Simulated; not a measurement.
# Rh4La2, r2SCAN: a self-consistent calculation at fixed positions

Program: an electronic-structure code (development build), plane waves with its own PAW datasets. The cell is a known structure type with other elements put in, then strained and with its atoms displaced. It was generated, and needn't be a real material.

## Input

Lengths are in Å, energies in eV and positions fractional. Keys for the starting density, mixing and convergence are left out.

```yaml
crystal:
  lattice:
    - [0.01931, 3.823699, 3.874749]
    - [3.862861, 0.049027, 3.845032]
    - [3.853641, 3.784761, 0.058247]
  atoms:
    - { symbol: Rh, position: [0.639393, 0.619909, 0.637892] }
    - { symbol: Rh, position: [0.141817, 0.638748, 0.621021] }
    - { symbol: Rh, position: [0.61953, 0.645688, 0.116541] }
    - { symbol: Rh, position: [0.624401, 0.115119, 0.613452] }
    - { symbol: La, position: [0.0199, 0.977114, 0.027241] }
    - { symbol: La, position: [0.239662, 0.239529, 0.240852] }
kpoints:
  mp_grid: { grid: [4, 4, 4], shift: [0.5, 0.5, 0.5] }
magnetization:
  spin_polarized: false
scf:
  occupations: { method: fermi_dirac }
  lower_state_search: "off"
hamiltonian:
  pseudopotentials: { kind: paw }
  xc: r2scan
basis:
  ecutwfc: 500
```

## Result

- Free energy: -38194.5731 eV per cell, -6365.7622 eV per atom (its zero depends on the PAW datasets)
- Energy extrapolated to zero smearing: -38194.5216 eV per cell
- Valence electrons: 90
- k-points at the start of the run: 32
- Spin: not polarised

Electrons near each atom are the smooth valence density's integral over a sphere (radii in Å: Rh 1.40, La 1.40). The spheres may overlap, only waves up to 11 Å⁻¹ are summed, and the values aren't ionic charges.

| Atom | Electrons |
|---|---|
| Rh 1 | 16.39 |
| Rh 2 | 16.42 |
| Rh 3 | 16.44 |
| Rh 4 | 16.42 |
| La 5 | 8.39 |
| La 6 | 8.38 |

Long-wave Fourier components of the smooth valence density, as the integral over the cell of the density times exp(-iG·r), in electrons:

| h k l | d, Å | Re | Im |
|---|---|---|---|
| 1 1 1 | 4.459 | -13.2 | -14.4 |
| 1 0 0 | 4.429 | -12.8 | 11.4 |
| 0 1 0 | 4.383 | -9.81 | 15.9 |
| 0 0 1 | 4.369 | -12.0 | 11.8 |
| 0 1 1 | 3.849 | -2.09 | -0.99 |
| 1 1 0 | 3.830 | -0.31 | -0.82 |
| 1 0 1 | 3.779 | -1.48 | -2.19 |
| 1 2 1 | 2.725 | 6.18 | -4.27 |
| 2 1 1 | 2.722 | 6.77 | 6.16 |
| 1 0 -1 | 2.705 | 6.49 | 0.87 |
| 1 1 2 | 2.700 | 6.02 | 2.46 |
| 1 -1 0 | 2.693 | 6.05 | 0.29 |
| 0 1 -1 | 2.659 | 6.07 | 2.89 |
| 2 2 1 | 2.328 | 12.9 | -14.9 |

This state isn't known to be the ground state.
